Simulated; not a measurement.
# P2Ca2F2, PBE: a self-consistent calculation at fixed positions

Program: an electronic-structure code (development build), plane waves with its own PAW datasets. The cell is a known structure type with other elements put in, then strained and with its atoms displaced. It was generated, and needn't be a real material.

## Input

Lengths are in Å, energies in eV and positions fractional. Keys for the starting density, mixing and convergence are left out.

```yaml
crystal:
  lattice:
    - [4.14979, -0.058454, -0.015747]
    - [-0.058454, 4.069428, -0.166441]
    - [-0.026979, -0.285157, 6.975792]
  atoms:
    - { symbol: P, position: [0.004276, 0.507098, 0.711724] }
    - { symbol: P, position: [0.505021, 0.003492, 0.296977] }
    - { symbol: Ca, position: [0.993653, 0.48443, 0.167458] }
    - { symbol: Ca, position: [0.492668, 0.992388, 0.826752] }
    - { symbol: F, position: [0.005928, 0.005438, 0.999702] }
    - { symbol: F, position: [0.505543, 0.499434, 0.001953] }
kpoints:
  mp_grid: { grid: [4, 5, 3], shift: [0.5, 0.0, 0.0] }
magnetization:
  spin_polarized: false
scf:
  occupations: { method: fermi_dirac }
  lower_state_search: "off"
hamiltonian:
  pseudopotentials: { kind: paw }
  xc: pbe
basis:
  ecutwfc: 420
```

## Result

- Free energy: -6764.4854 eV per cell, -1127.4142 eV per atom (its zero depends on the PAW datasets)
- Energy extrapolated to zero smearing: -6764.3563 eV per cell
- Valence electrons: 44
- k-points at the start of the run: 30
- Spin: not polarised

Electrons near each atom are the smooth valence density's integral over a sphere (radii in Å: P 1.39, Ca 1.40, F 0.96). The spheres may overlap, only waves up to 11 Å⁻¹ are summed, and the values aren't ionic charges.

| Atom | Electrons |
|---|---|
| P 1 | 4.06 |
| P 2 | 4.03 |
| Ca 3 | 8.51 |
| Ca 4 | 8.48 |
| F 5 | 6.72 |
| F 6 | 6.71 |

Long-wave Fourier components of the smooth valence density, as its integral over the cell times exp(-iG·r), in electrons:

| h k l | d, Å | Re | Im |
|---|---|---|---|
| 0 0 1 | 6.958 | 19.4 | 0.15 |
| 1 0 0 | 4.148 | 0.00 | -0.04 |
| 0 1 0 | 4.058 | 0.02 | -0.54 |
| 0 1 -1 | 3.637 | 0.66 | -7.09 |
| 1 0 -1 | 3.578 | -0.30 | 6.47 |
| 1 0 1 | 3.549 | 0.96 | -6.51 |
| 0 0 2 | 3.479 | 0.88 | -0.15 |
| 0 1 1 | 3.387 | -1.25 | 6.11 |
| 1 -1 0 | 2.944 | -3.25 | 0.09 |
| 1 1 0 | 2.860 | -2.78 | -1.61 |
| 1 -1 1 | 2.764 | 6.38 | -0.23 |
| 0 1 -2 | 2.755 | 0.36 | -10.5 |
| 1 1 -1 | 2.707 | 6.21 | -0.97 |
| 1 0 -2 | 2.678 | -0.11 | 9.76 |

This state isn't known to be the ground state.
